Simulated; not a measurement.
# S4F4Tb4, a composed functional: a self-consistent calculation at fixed positions

Program: an electronic-structure code (development build), plane waves with its own PAW datasets. The cell is a slab in vacuum. It was generated, and needn't be a real material.

## Input

Lengths are in Å, energies in eV and positions fractional. Keys for the starting density, mixing and convergence are left out.

```yaml
crystal:
  lattice:
    - [3.887948, 0.0, 0.0]
    - [0.006617, -6.942666, 0.0]
    - [0.0, 0.0, 23.23432307]
  atoms:
    - { symbol: S, position: [0.833847, 0.658877, 0.46278085] }
    - { symbol: S, position: [0.727085, 0.585879, 0.63416193] }
    - { symbol: S, position: [0.27484, 0.333366, 0.36583807] }
    - { symbol: S, position: [0.240603, 0.329505, 0.53879657] }
    - { symbol: F, position: [0.869686, 0.035092, 0.38114644] }
    - { symbol: F, position: [0.711018, 0.005136, 0.55122962] }
    - { symbol: F, position: [0.153311, 0.993599, 0.46334157] }
    - { symbol: F, position: [0.222424, 0.957423, 0.63414049] }
    - { symbol: Tb, position: [0.758863, 0.207924, 0.46713794] }
    - { symbol: Tb, position: [0.776637, 0.220354, 0.62980731] }
    - { symbol: Tb, position: [0.245964, 0.754765, 0.38201554] }
    - { symbol: Tb, position: [0.187744, 0.767158, 0.54531077] }
kpoints:
  mp_grid: { grid: [5, 3, 1], shift: [0.5, 0.5, 0.0] }
magnetization:
  spin_polarized: false
scf:
  occupations: { method: fermi_dirac }
  lower_state_search: "off"
hamiltonian:
  pseudopotentials: { kind: paw }
  xc: { exchange: { b88: 0.22, rpw86: 0.78 }, correlation: pbe }
efield:
  axis: 3
  dipole_correction: true
  amplitude: 0.034
basis:
  ecutwfc: 420
```

## Result

- Free energy: -46910.8129 eV per cell, -3909.2344 eV per atom (its zero depends on the PAW datasets)
- Energy extrapolated to zero smearing: -46909.8471 eV per cell
- Valence electrons: 128
- k-points at the start of the run: 8
- Spin: not polarised

Electrons near each atom are the smooth valence density's integral over a sphere (radii in Å: S 1.32, F 0.96, Tb 1.40). The spheres may overlap, only waves up to 11 Å⁻¹ are summed, and the values aren't ionic charges.

| Atom | Electrons |
|---|---|
| S 1 | 5.48 |
| S 2 | 5.22 |
| S 3 | 5.05 |
| S 4 | 5.40 |
| F 5 | 6.68 |
| F 6 | 6.72 |
| F 7 | 6.76 |
| F 8 | 6.66 |
| Tb 9 | 16.83 |
| Tb 10 | 16.78 |
| Tb 11 | 16.76 |
| Tb 12 | 16.76 |

Long-wave Fourier components of the smooth valence density, as the integral over the cell of the density times exp(-iG·r), in electrons:

| h k l | d, Å | Re | Im |
|---|---|---|---|
| 0 0 1 | 23.234 | -106 | 3.55 |
| 0 0 2 | 11.617 | 52.8 | -3.72 |
| 0 0 3 | 7.745 | -0.26 | 0.33 |
| 0 1 0 | 6.943 | 23.6 | -0.96 |
| 0 1 1 | 6.652 | -11.3 | 1.18 |
| 0 1 -1 | 6.652 | -29.8 | -1.05 |
| 0 1 2 | 5.960 | 1.58 | 0.43 |
| 0 1 -2 | 5.960 | 23.4 | 2.41 |
| 0 0 4 | 5.809 | -25.3 | 3.35 |
| 0 1 3 | 5.170 | -1.26 | -1.66 |
| 0 1 -3 | 5.170 | -5.05 | -0.49 |
| 0 0 5 | 4.647 | 18.7 | -3.61 |
| 0 1 4 | 4.455 | 11.0 | 0.25 |
| 0 1 -4 | 4.455 | -17.6 | -4.79 |

This state isn't known to be the ground state. Spin polarisation was switched off, and a magnetic state may lie much lower.
